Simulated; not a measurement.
# In4Fe4O12, r2SCAN +U: a self-consistent calculation at fixed positions

Program: an electronic-structure code (development build), plane waves with its own PAW datasets. The cell is a stack of two films. It was generated, and needn't be a real material.

## Input

Lengths are in Å, energies in eV and positions fractional. Keys for the starting density, mixing and convergence are left out.

```yaml
crystal:
  lattice:
    - [3.319394, -0.093881, 0.038648]
    - [-1.741, 2.982891, -0.150504]
    - [0.294457, -1.15407, 25.826591]
  atoms:
    - { symbol: In, position: [0.556523, 0.354188, 0.073663], spin: 0.0 }
    - { symbol: In, position: [0.596197, 0.294609, 0.321252], spin: 0.0 }
    - { symbol: Fe, position: [0.253283, 0.705363, 0.201393], spin: 4.0 }
    - { symbol: Fe, position: [0.976173, 0.995119, 0.436183], spin: -4.0 }
    - { symbol: O, position: [0.210911, 0.683539, 0.119216], spin: 0.0 }
    - { symbol: O, position: [0.007032, 0.076789, 0.358719], spin: 0.0 }
    - { symbol: O, position: [0.17885, 0.649785, 0.283361], spin: 0.0 }
    - { symbol: O, position: [0.003906, 0.969218, 0.03546], spin: 0.0 }
    - { symbol: O, position: [0.623961, 0.352459, 0.206656], spin: 0.0 }
    - { symbol: O, position: [0.620306, 0.400204, 0.441493], spin: 0.0 }
    - { symbol: In, position: [0.602448, 0.019052, 0.821894], spin: 0.0 }
    - { symbol: In, position: [0.659871, 0.148563, 0.588419], spin: 0.0 }
    - { symbol: Fe, position: [0.312586, 0.339589, 0.936628], spin: 4.0 }
    - { symbol: Fe, position: [0.966931, 0.765893, 0.701856], spin: -4.0 }
    - { symbol: O, position: [0.207843, 0.338889, 0.853455], spin: 0.0 }
    - { symbol: O, position: [0.86935, 0.731206, 0.619647], spin: 0.0 }
    - { symbol: O, position: [0.181081, 0.277647, 0.548825], spin: 0.0 }
    - { symbol: O, position: [0.961972, 0.748334, 0.774673], spin: 0.0 }
    - { symbol: O, position: [0.686239, 0.176484, 0.933005], spin: 0.0 }
    - { symbol: O, position: [0.691983, 0.173533, 0.699767], spin: 0.0 }
kpoints:
  mp_grid: { grid: [6, 6, 1], shift: [0.5, 0.0, 0.0] }
magnetization:
  spin_polarized: true
scf:
  occupations: { method: cold, width: 0.1352 }
hamiltonian:
  pseudopotentials: { kind: paw }
  xc: r2scan
  hubbard:
    projectors: all-electron-ortho-atomic
    sites: [{ species: Fe, l: d, u_eff: 3.52 }]
basis:
  ecutwfc: 500
```

## Result

- Free energy: -47202.0037 eV per cell, -2360.1002 eV per atom (its zero depends on the PAW datasets)
- Energy extrapolated to zero smearing: -47202.0067 eV per cell
- Valence electrons: 188
- k-points at the start of the run: 18
- Spin: collinear
- Total spin moment of the cell: about 0.2 μB

Electrons near each atom are the smooth valence density's integral over a sphere (radii in Å: In 1.40, Fe 1.40, O 0.95). The spheres may overlap, only waves up to 11 Å⁻¹ are summed, and the values aren't ionic charges. The spin moments are the program's own, from other spheres that don't overlap.

| Atom | Electrons | Spin moment, μB |
|---|---|---|
| In 1 | 11.84 | 0.01 |
| In 2 | 11.94 | 0.00 |
| Fe 3 | 15.74 | 3.80 |
| Fe 4 | 15.82 | -3.70 |
| O 5 | 5.67 | 0.17 |
| O 6 | 5.79 | -0.15 |
| O 7 | 5.79 | 0.06 |
| O 8 | 5.75 | 0.10 |
| O 9 | 5.82 | 0.33 |
| O 10 | 5.81 | -0.32 |
| In 11 | 11.82 | 0.00 |
| In 12 | 12.25 | 0.00 |
| Fe 13 | 16.27 | 3.34 |
| Fe 14 | 16.05 | -3.71 |
| O 15 | 5.82 | 0.09 |
| O 16 | 5.82 | -0.02 |
| O 17 | 5.71 | 0.13 |
| O 18 | 5.75 | -0.10 |
| O 19 | 5.93 | 0.29 |
| O 20 | 5.82 | -0.29 |

Long-wave Fourier components of the smooth valence density, as its integral over the cell times exp(-iG·r), in electrons:

| h k l | d, Å | Re | Im |
|---|---|---|---|
| 0 0 1 | 25.746 | -0.01 | 1.88 |
| 0 0 2 | 12.873 | -10.6 | 2.56 |
| 0 0 3 | 8.582 | 4.58 | 1.07 |
| 0 0 4 | 6.436 | -8.77 | 11.9 |
| 0 0 5 | 5.149 | 3.36 | -3.93 |
| 0 0 6 | 4.291 | -19.4 | -2.54 |
| 0 0 7 | 3.678 | -0.03 | -6.83 |
| 0 0 8 | 3.218 | -68.1 | 32.3 |
| 1 -1 1 | 2.955 | -6.60 | 13.7 |
| 1 -1 0 | 2.954 | 2.17 | -21.7 |
| 0 1 -1 | 2.934 | -16.9 | -17.9 |
| 0 1 0 | 2.924 | 6.24 | -14.3 |
| 1 -1 2 | 2.918 | 20.6 | 30.5 |
| 1 -1 -1 | 2.914 | -4.98 | -3.45 |

This state isn't known to be the ground state.
